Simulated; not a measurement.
# Re4Co4B4, r2SCAN: a self-consistent calculation at fixed positions

Program: an electronic-structure code (development build), plane waves with its own PAW datasets. The cell is strained, with displaced atoms. It was generated, and needn't be a real material.

## Input

Lengths are in Å, energies in eV and positions fractional. Keys for the starting density, mixing and convergence are left out.

```yaml
crystal:
  lattice:
    - [5.86404, 0.013335, 0.081863]
    - [0.007605, 3.232031, 0.008417]
    - [0.094995, 0.017127, 6.60462]
  atoms:
    - { symbol: Re, position: [0.008349, 0.253127, 0.182192] }
    - { symbol: Re, position: [0.463414, 0.712829, 0.684191] }
    - { symbol: Re, position: [0.525509, 0.286002, 0.307308] }
    - { symbol: Re, position: [0.967933, 0.752395, 0.810094] }
    - { symbol: Co, position: [0.125904, 0.258239, 0.563602] }
    - { symbol: Co, position: [0.32786, 0.748244, 0.042627] }
    - { symbol: Co, position: [0.632002, 0.219719, 0.935076] }
    - { symbol: Co, position: [0.858136, 0.726204, 0.44032] }
    - { symbol: B, position: [0.754914, 0.234613, 0.635925] }
    - { symbol: B, position: [0.741274, 0.726174, 0.125126] }
    - { symbol: B, position: [0.261283, 0.241524, 0.901171] }
    - { symbol: B, position: [0.213077, 0.768497, 0.381248] }
kpoints:
  mp_grid: { grid: [3, 6, 3], shift: [0.5, 0.5, 0.5] }
magnetization:
  spin_polarized: false
scf:
  occupations: { method: fermi_dirac }
  lower_state_search: "off"
hamiltonian:
  pseudopotentials: { kind: paw }
  xc: r2scan
basis:
  ecutwfc: 500
```

## Result

- Free energy: -64676.5099 eV per cell, -5389.7092 eV per atom (its zero depends on the PAW datasets)
- Energy extrapolated to zero smearing: -64676.3538 eV per cell
- Valence electrons: 140
- k-points at the start of the run: 27
- Spin: not polarised

Electrons near each atom are the smooth valence density's integral over a sphere (radii in Å: Re 1.40, Co 1.39, B 1.15). The spheres may overlap, only waves up to 11 Å⁻¹ are summed, and the values aren't ionic charges.

| Atom | Electrons |
|---|---|
| Re 1 | 13.91 |
| Re 2 | 13.77 |
| Re 3 | 13.68 |
| Re 4 | 13.87 |
| Co 5 | 17.67 |
| Co 6 | 17.79 |
| Co 7 | 17.62 |
| Co 8 | 17.70 |
| B 9 | 3.10 |
| B 10 | 3.12 |
| B 11 | 3.28 |
| B 12 | 3.02 |

Long-wave Fourier components of the smooth valence density, as its integral over the cell times exp(-iG·r), in electrons:

| h k l | d, Å | Re | Im |
|---|---|---|---|
| 0 0 1 | 6.603 | 1.18 | 2.32 |
| 1 0 0 | 5.862 | 3.45 | -0.15 |
| 1 0 1 | 4.447 | -15.9 | -4.10 |
| 1 0 -1 | 4.323 | -19.2 | -1.32 |
| 0 0 2 | 3.301 | 14.5 | 1.06 |
| 0 1 0 | 3.232 | -4.25 | 0.06 |
| 2 0 0 | 2.931 | 14.1 | 0.50 |
| 1 0 2 | 2.912 | -22.5 | -7.63 |
| 0 1 1 | 2.909 | -2.47 | 1.65 |
| 0 1 -1 | 2.897 | 13.3 | -2.04 |
| 1 0 -2 | 2.842 | 24.8 | 0.36 |
| 1 1 0 | 2.836 | 2.87 | 2.34 |
| 1 -1 0 | 2.825 | -2.12 | -0.88 |
| 2 0 1 | 2.708 | 2.42 | 0.73 |

This state isn't known to be the ground state.
